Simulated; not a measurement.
# TeMg, RPBE: a self-consistent calculation at fixed positions

Program: an electronic-structure code (development build), plane waves with its own PAW datasets. The cell is a known structure type with other elements put in, at an estimated volume, with no exact symmetry. It was generated, and needn't be a real material.

## Input

Lengths are in Å, energies in eV and positions fractional. Keys for the starting density, mixing and convergence are left out.

```yaml
crystal:
  lattice:
    - [-0.05822243, 3.15900335, 3.10717162]
    - [3.04127674, -0.05904713, 3.10799632]
    - [2.9880176, 3.10656891, -0.00578799]
  atoms:
    - { symbol: Te, position: [0.038046, 0.982908, 0.986425] }
    - { symbol: Mg, position: [0.2618, 0.25306, 0.232297] }
kpoints:
  mp_grid: { grid: [5, 5, 5], shift: [0.0, 0.5, 0.0] }
magnetization:
  spin_polarized: false
scf:
  occupations: { method: fermi_dirac }
  lower_state_search: "off"
hamiltonian:
  pseudopotentials: { kind: paw }
  xc: rpbe
basis:
  ecutwfc: 420
```

## Result

- Free energy: -8916.9778 eV per cell, -4458.4889 eV per atom (its zero depends on the PAW datasets)
- Energy extrapolated to zero smearing: -8916.9778 eV per cell
- Valence electrons: 26
- k-points at the start of the run: 63
- Spin: not polarised

Electrons near each atom are the smooth valence density's integral over a sphere (radii in Å: Te 1.40, Mg 1.40). The spheres may overlap, only waves up to 11 Å⁻¹ are summed, and the values aren't ionic charges.

| Atom | Electrons |
|---|---|
| Te 1 | 14.35 |
| Mg 2 | 9.07 |

Long-wave Fourier components of the smooth valence density, as its integral over the cell times exp(-iG·r), in electrons:

| h k l | d, Å | Re | Im |
|---|---|---|---|
| 0 1 0 | 3.628 | 10.8 | -6.44 |
| 1 0 0 | 3.627 | 10.1 | -10.2 |
| 0 0 1 | 3.546 | 11.6 | -6.59 |
| 1 1 1 | 3.537 | 10.7 | 7.04 |
| 1 0 1 | 3.161 | 2.53 | -1.79 |
| 1 1 0 | 3.111 | 2.49 | -0.62 |
| 0 1 1 | 3.042 | 2.27 | 1.17 |
| 1 -1 0 | 2.232 | 12.6 | -2.66 |
| 0 1 -1 | 2.219 | 12.9 | -0.65 |
| 2 1 1 | 2.215 | 12.6 | -2.25 |
| 1 0 -1 | 2.177 | 12.3 | -3.23 |
| 1 2 1 | 2.173 | 12.6 | 0.40 |
| 1 1 2 | 2.154 | 12.5 | 1.03 |
| 1 -1 1 | 1.917 | 5.69 | -7.01 |

This state isn't known to be the ground state.
